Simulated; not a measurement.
# Na2Cr2S4, r2SCAN +U: a self-consistent calculation at fixed positions

Program: an electronic-structure code (development build), plane waves with its own PAW datasets. The cell matches entry 9012109 of the Crystallography Open Database, at 1.040 times its volume per atom.

## Input

Lengths are in Å, energies in eV and positions fractional. Keys for the starting density, mixing and convergence are left out.

```yaml
crystal:
  lattice:
    - [1.80071713, 1.03964766, 6.58330714]
    - [-1.80071713, 1.03964766, 6.58330714]
    - [0.0, -4.15857039, 13.16661428]
  atoms:
    - { symbol: Na, position: [0.5, 0.5, 0.25] }
    - { symbol: Na, position: [0.5, 0.5, 0.75] }
    - { symbol: Cr, position: [0.0, 0.0, 0.0] }
    - { symbol: Cr, position: [0.0, 0.0, 0.5] }
    - { symbol: S, position: [0.2662, 0.2662, 0.1331] }
    - { symbol: S, position: [0.2662, 0.2662, 0.6331] }
    - { symbol: S, position: [0.7338, 0.7338, 0.3669] }
    - { symbol: S, position: [0.7338, 0.7338, 0.8669] }
kpoints:
  mp_grid: { grid: [6, 6, 3], shift: [0.5, 0.5, 0.5] }
magnetization:
  spin_polarized: true
scf:
  occupations: { method: gaussian, width: 0.2733 }
hamiltonian:
  pseudopotentials: { kind: paw }
  xc: r2scan
  hubbard:
    projectors: all-electron-ortho-atomic
    sites: [{ species: Cr, l: d, u_eff: 6.62 }]
basis:
  ecutwfc: 500
```

## Result

- Free energy: -13369.3154 eV per cell, -1671.1644 eV per atom (its zero depends on the PAW datasets)
- Energy extrapolated to zero smearing: -13369.3153 eV per cell
- Valence electrons: 70
- k-points at the start of the run: 33
- Spin: collinear
- Total spin moment of the cell: about 6.0 μB

Electrons near each atom are the smooth valence density's integral over a sphere (radii in Å: Na 1.40, Cr 1.40, S 1.32). The spheres may overlap, only waves up to 11 Å⁻¹ are summed, and the values aren't ionic charges. The spin moments are the program's own, from other spheres that don't overlap.

| Atom | Electrons | Spin moment, μB |
|---|---|---|
| Na 1 | 8.28 | -0.01 |
| Na 2 | 8.28 | -0.01 |
| Cr 3 | 13.17 | 3.34 |
| Cr 4 | 13.17 | 3.34 |
| S 5 | 5.44 | -0.29 |
| S 6 | 5.44 | -0.29 |
| S 7 | 5.44 | -0.29 |
| S 8 | 5.44 | -0.29 |

Long-wave Fourier components of the smooth valence density, as its integral over the cell times exp(-iG·r), in electrons:

| h k l | d, Å | Re | Im |
|---|---|---|---|
| 1 1 2 | 6.583 | 14.9 | 0.00 |
| 2 2 4 | 3.292 | 23.2 | 0.00 |
| 0 1 0 | 3.081 | 4.35 | 0.00 |
| 1 0 0 | 3.081 | 4.35 | 0.00 |
| 0 0 2 | 3.081 | 4.36 | 0.00 |
| 1 1 0 | 2.974 | 21.4 | 0.00 |
| 0 1 2 | 2.974 | 21.4 | 0.00 |
| 1 0 2 | 2.974 | 21.4 | 0.00 |
| 1 2 2 | 2.637 | 37.2 | 0.00 |
| 2 1 2 | 2.637 | 37.2 | 0.00 |
| 1 1 4 | 2.637 | 37.2 | 0.00 |
| 2 2 2 | 2.448 | 0.64 | 0.00 |
| 1 2 4 | 2.448 | 0.64 | 0.00 |
| 2 1 4 | 2.448 | 0.64 | 0.00 |

This state isn't known to be the ground state.
